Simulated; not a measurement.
# Sb2Ho6Fe, LDA: a self-consistent calculation at fixed positions

Program: an electronic-structure code (development build), plane waves with its own PAW datasets. The cell is strained, with displaced atoms. It was generated, and needn't be a real material.

## Input

Lengths are in Å, energies in eV and positions fractional. Keys for the starting density, mixing and convergence are left out.

```yaml
crystal:
  lattice:
    - [7.980097, 0.227683, -0.104602]
    - [-3.792869, 6.586112, 0.048054]
    - [-0.053562, -0.002511, 3.948073]
  atoms:
    - { symbol: Sb, position: [0.330372, 0.700856, 0.035307] }
    - { symbol: Sb, position: [0.654163, 0.375169, 0.937488] }
    - { symbol: Ho, position: [0.60539, 0.987344, 0.524613] }
    - { symbol: Ho, position: [0.445253, 0.455256, 0.494111] }
    - { symbol: Ho, position: [0.955613, 0.548757, 0.448694] }
    - { symbol: Fe, position: [0.040333, 0.011251, 0.524292] }
    - { symbol: Ho, position: [0.246575, 0.015847, 0.033131] }
    - { symbol: Ho, position: [0.756516, 0.775205, 0.006471] }
    - { symbol: Ho, position: [0.004999, 0.271296, 0.95599] }
kpoints:
  mp_grid: { grid: [3, 3, 5], shift: [0.0, 0.0, 0.0] }
magnetization:
  spin_polarized: false
scf:
  occupations: { method: fermi_dirac, width: 0.0643 }
  lower_state_search: "off"
hamiltonian:
  pseudopotentials: { kind: paw }
  xc: lda
basis:
  ecutwfc: 420
```

## Result

- Free energy: -83680.2015 eV per cell, -9297.8002 eV per atom (its zero depends on the PAW datasets)
- Energy extrapolated to zero smearing: -83679.2268 eV per cell
- Valence electrons: 172
- k-points at the start of the run: 23
- Spin: not polarised

Electrons near each atom are the smooth valence density's integral over a sphere (radii in Å: Sb 1.40, Ho 1.40, Fe 1.40). The spheres may overlap, only waves up to 11 Å⁻¹ are summed, and the values aren't ionic charges.

| Atom | Electrons |
|---|---|
| Sb 1 | 13.44 |
| Sb 2 | 13.56 |
| Ho 3 | 19.09 |
| Ho 4 | 19.18 |
| Ho 5 | 19.14 |
| Fe 6 | 15.71 |
| Ho 7 | 19.24 |
| Ho 8 | 19.23 |
| Ho 9 | 19.15 |

Long-wave Fourier components of the smooth valence density, as its integral over the cell times exp(-iG·r), in electrons:

| h k l | d, Å | Re | Im |
|---|---|---|---|
| 1 0 0 | 7.027 | 6.03 | 5.49 |
| 0 1 0 | 6.692 | 3.34 | 2.27 |
| 1 -1 0 | 6.678 | 11.5 | -0.39 |
| 1 1 0 | 3.992 | -1.93 | -18.4 |
| 2 -1 0 | 3.984 | -8.10 | -2.98 |
| 0 0 1 | 3.947 | 7.70 | 1.03 |
| 1 -2 0 | 3.800 | 7.56 | 2.29 |
| 2 0 0 | 3.514 | 14.9 | -4.39 |
| 1 0 -1 | 3.477 | 12.7 | -4.79 |
| 1 -1 -1 | 3.432 | 7.69 | -4.31 |
| 1 0 1 | 3.407 | -1.81 | -7.00 |
| 0 1 -1 | 3.400 | -4.02 | -2.07 |
| 0 1 1 | 3.400 | 16.4 | 4.84 |
| 1 -1 1 | 3.365 | -3.02 | 1.69 |

This state isn't known to be the ground state.
